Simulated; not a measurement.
# Cu2Sc2O4, PBE +U: a self-consistent calculation at fixed positions

Program: an electronic-structure code (development build), plane waves with its own PAW datasets. The cell matches entry 4000163 of the Crystallography Open Database, at 1.012 times its volume per atom.

## Input

Lengths are in Å, energies in eV and positions fractional. Keys for the starting density, mixing and convergence are left out.

```yaml
crystal:
  lattice:
    - [3.23225517, 0.0, 0.0]
    - [-1.61612759, 2.79921592, 0.0]
    - [0.0, 0.0, 11.45131503]
  atoms:
    - { symbol: Cu, position: [0.3333, 0.6667, 0.25] }
    - { symbol: Cu, position: [0.6666, 0.3333, 0.75] }
    - { symbol: Sc, position: [0.0, 0.0, 0.0] }
    - { symbol: Sc, position: [0.0, 0.0, 0.5] }
    - { symbol: O, position: [0.3333, 0.6667, 0.08955] }
    - { symbol: O, position: [0.6666, 0.3333, 0.58955] }
    - { symbol: O, position: [0.3333, 0.6667, 0.41045] }
    - { symbol: O, position: [0.6667, 0.3334, 0.91045] }
kpoints:
  mp_grid: { grid: [6, 6, 2], shift: [0.0, 0.0, 0.0] }
magnetization:
  spin_polarized: true
scf:
  occupations: { method: fermi_dirac, width: 0.0314 }
hamiltonian:
  pseudopotentials: { kind: paw }
  xc: pbe
  hubbard:
    projectors: all-electron-ortho-atomic
    sites: [{ species: Cu, l: d, u_eff: 2.87 }]
basis:
  ecutwfc: 420
```

## Result

- Free energy: -19799.9659 eV per cell, -2474.9957 eV per atom (its zero depends on the PAW datasets)
- Energy extrapolated to zero smearing: -19799.9659 eV per cell
- Valence electrons: 84
- k-points at the start of the run: 40
- Spin: collinear, with every site's spin moment under 0.01 μB

Electrons near each atom are the smooth valence density's integral over a sphere (radii in Å: Cu 1.40, Sc 1.40, O 0.95). The spheres may overlap, only waves up to 11 Å⁻¹ are summed, and the values aren't ionic charges.

| Atom | Electrons |
|---|---|
| Cu 1 | 18.99 |
| Cu 2 | 18.99 |
| Sc 3 | 9.92 |
| Sc 4 | 9.92 |
| O 5 | 5.76 |
| O 6 | 5.76 |
| O 7 | 5.76 |
| O 8 | 5.76 |

Long-wave Fourier components of the smooth valence density, as its integral over the cell times exp(-iG·r), in electrons:

| h k l | d, Å | Re | Im |
|---|---|---|---|
| 0 0 2 | 5.726 | -7.14 | 0.00 |
| 0 0 4 | 2.863 | 29.8 | 0.00 |
| 0 1 0 | 2.799 | -10.9 | 0.00 |
| 1 -1 0 | 2.799 | -10.9 | -0.01 |
| 1 0 0 | 2.799 | -10.9 | -0.01 |
| 0 1 1 | 2.719 | 31.8 | 0.00 |
| 0 1 -1 | 2.719 | -31.8 | 0.00 |
| 1 -1 1 | 2.719 | 31.8 | 0.01 |
| 1 -1 -1 | 2.719 | -31.8 | -0.01 |
| 1 0 1 | 2.719 | -31.8 | -0.01 |
| 1 0 -1 | 2.719 | 31.8 | 0.01 |
| 0 1 2 | 2.515 | 20.6 | 0.00 |
| 0 1 -2 | 2.515 | 20.6 | 0.00 |
| 1 -1 2 | 2.515 | 20.6 | 0.00 |

This state isn't known to be the ground state.
